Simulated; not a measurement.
# Pb2O4Bi2Br2, BLYP: a self-consistent calculation at fixed positions

Program: an electronic-structure code (development build), plane waves with its own PAW datasets. The cell is a crystal's, with a point defect. It was generated, and needn't be a real material.

## Input

Lengths are in Å, energies in eV and positions fractional. Keys for the starting density, mixing and convergence are left out.

```yaml
crystal:
  lattice:
    - [-5.843735, -0.101546, 0.029465]
    - [-0.100608, -5.706921, -0.011488]
    - [2.889336, 0.063575, 6.439447]
  atoms:
    - { symbol: Pb, position: [0.381963, 0.741869, 0.772451] }
    - { symbol: O, position: [0.60647, 0.260053, 0.227929] }
    - { symbol: Bi, position: [0.093234, 0.745797, 0.173414] }
    - { symbol: Bi, position: [0.92118, 0.250102, 0.823219] }
    - { symbol: Br, position: [0.746719, 0.738956, 0.512656] }
    - { symbol: Br, position: [0.233228, 0.274633, 0.501131] }
    - { symbol: O, position: [0.74616, 0.992802, 0.998858] }
    - { symbol: O, position: [0.241514, 0.505603, 0.994448] }
    - { symbol: Pb, position: [0.253127, 0.001417, 0.998583] }
    - { symbol: O, position: [0.747841, 0.494311, 0.006419] }
kpoints:
  mp_grid: { grid: [4, 3, 3], shift: [0.5, 0.0, 0.5] }
magnetization:
  spin_polarized: false
scf:
  occupations: { method: fermi_dirac }
  lower_state_search: "off"
hamiltonian:
  pseudopotentials: { kind: paw }
  xc: blyp
basis:
  ecutwfc: 420
```

## Result

- Free energy: -56571.8328 eV per cell, -5657.1833 eV per atom (its zero depends on the PAW datasets)
- Energy extrapolated to zero smearing: -56571.7010 eV per cell
- Valence electrons: 96
- k-points at the start of the run: 18
- Spin: not polarised

Electrons near each atom are the smooth valence density's integral over a sphere (radii in Å: Pb 1.40, O 0.95, Bi 1.40, Br 1.40). The spheres may overlap, only waves up to 11 Å⁻¹ are summed, and the values aren't ionic charges.

| Atom | Electrons |
|---|---|
| Pb 1 | 12.00 |
| O 2 | 5.21 |
| Bi 3 | 12.93 |
| Bi 4 | 12.97 |
| Br 5 | 6.00 |
| Br 6 | 6.01 |
| O 7 | 5.49 |
| O 8 | 5.57 |
| Pb 9 | 12.72 |
| O 10 | 5.45 |

Long-wave Fourier components of the smooth valence density, as its integral over the cell times exp(-iG·r), in electrons:

| h k l | d, Å | Re | Im |
|---|---|---|---|
| 0 0 1 | 6.454 | 31.1 | 6.72 |
| 0 1 0 | 5.704 | 3.23 | 5.81 |
| 1 0 0 | 5.342 | 7.91 | -10.2 |
| 1 0 -1 | 5.301 | 6.57 | -3.48 |
| 0 1 -1 | 4.283 | 2.11 | 0.79 |
| 0 1 1 | 4.265 | 8.72 | 1.25 |
| 1 1 0 | 3.959 | 11.2 | -7.52 |
| 1 1 -1 | 3.950 | -11.2 | -6.82 |
| 1 -1 0 | 3.841 | -11.4 | 0.20 |
| 1 -1 -1 | 3.820 | 11.6 | -2.70 |
| 1 0 1 | 3.481 | 5.82 | -6.55 |
| 1 0 -2 | 3.447 | 4.44 | -0.32 |
| 0 0 2 | 3.227 | 6.44 | 0.38 |
| 1 1 1 | 2.995 | 30.4 | -1.51 |

This state isn't known to be the ground state.
